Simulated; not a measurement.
# Pr2Co2AlC, r2SCAN: a self-consistent calculation at fixed positions

Program: an electronic-structure code (development build), plane waves with its own PAW datasets. The cell is strained, with displaced atoms. It was generated, and needn't be a real material.

## Input

Lengths are in Å, energies in eV and positions fractional. Keys for the starting density, mixing and convergence are left out.

```yaml
crystal:
  lattice:
    - [-2.077755, 3.019278, 4.380892]
    - [4.146406, 0.001718, -0.005438]
    - [2.080299, 3.023201, -4.382417]
  atoms:
    - { symbol: Pr, position: [0.20366, 0.667964, 0.808087] }
    - { symbol: Pr, position: [0.813224, 0.329381, 0.183666] }
    - { symbol: Co, position: [0.290466, 0.994555, 0.274314] }
    - { symbol: Co, position: [0.712041, 0.008724, 0.706138] }
    - { symbol: Al, position: [0.488997, 0.508682, 0.503798] }
    - { symbol: C, position: [0.012738, 0.987852, 0.007218] }
kpoints:
  mp_grid: { grid: [4, 5, 4], shift: [0.5, 0.0, 0.5] }
magnetization:
  spin_polarized: false
scf:
  occupations: { method: fermi_dirac, width: 0.0401 }
  lower_state_search: standard
hamiltonian:
  pseudopotentials: { kind: paw }
  xc: r2scan
basis:
  ecutwfc: 500
```

## Result

- Free energy: -24951.2398 eV per cell, -4158.5400 eV per atom (its zero depends on the PAW datasets)
- Energy extrapolated to zero smearing: -24951.1676 eV per cell
- Valence electrons: 67
- k-points at the start of the run: 40
- Spin: not polarised

Electrons near each atom are the smooth valence density's integral over a sphere (radii in Å: Pr 1.40, Co 1.39, Al 1.40, C 1.06). The spheres may overlap, only waves up to 11 Å⁻¹ are summed, and the values aren't ionic charges.

| Atom | Electrons |
|---|---|
| Pr 1 | 10.42 |
| Pr 2 | 10.43 |
| Co 3 | 17.49 |
| Co 4 | 17.14 |
| Al 5 | 2.30 |
| C 6 | 4.13 |

Long-wave Fourier components of the smooth valence density, as its integral over the cell times exp(-iG·r), in electrons:

| h k l | d, Å | Re | Im |
|---|---|---|---|
| 0 0 1 | 4.975 | 2.17 | -0.31 |
| 1 0 0 | 4.972 | 0.37 | -0.67 |
| 1 0 -1 | 4.379 | 21.5 | -1.01 |
| 1 -1 -1 | 3.751 | 26.3 | -1.88 |
| 0 1 0 | 3.744 | 22.6 | -0.07 |
| 0 1 1 | 3.420 | -14.1 | -0.69 |
| 1 -1 0 | 3.417 | -17.3 | 0.47 |
| 1 0 1 | 3.021 | -8.54 | -1.81 |
| 1 -1 -2 | 2.699 | 6.82 | -0.55 |
| 2 -1 -1 | 2.697 | 2.67 | -0.93 |
| 1 1 0 | 2.692 | 3.81 | -0.20 |
| 0 1 -1 | 2.692 | 2.17 | 0.57 |
| 1 0 -2 | 2.629 | -10.4 | 1.39 |
| 2 0 -1 | 2.628 | -12.5 | 1.30 |

This state isn't known to be the ground state.
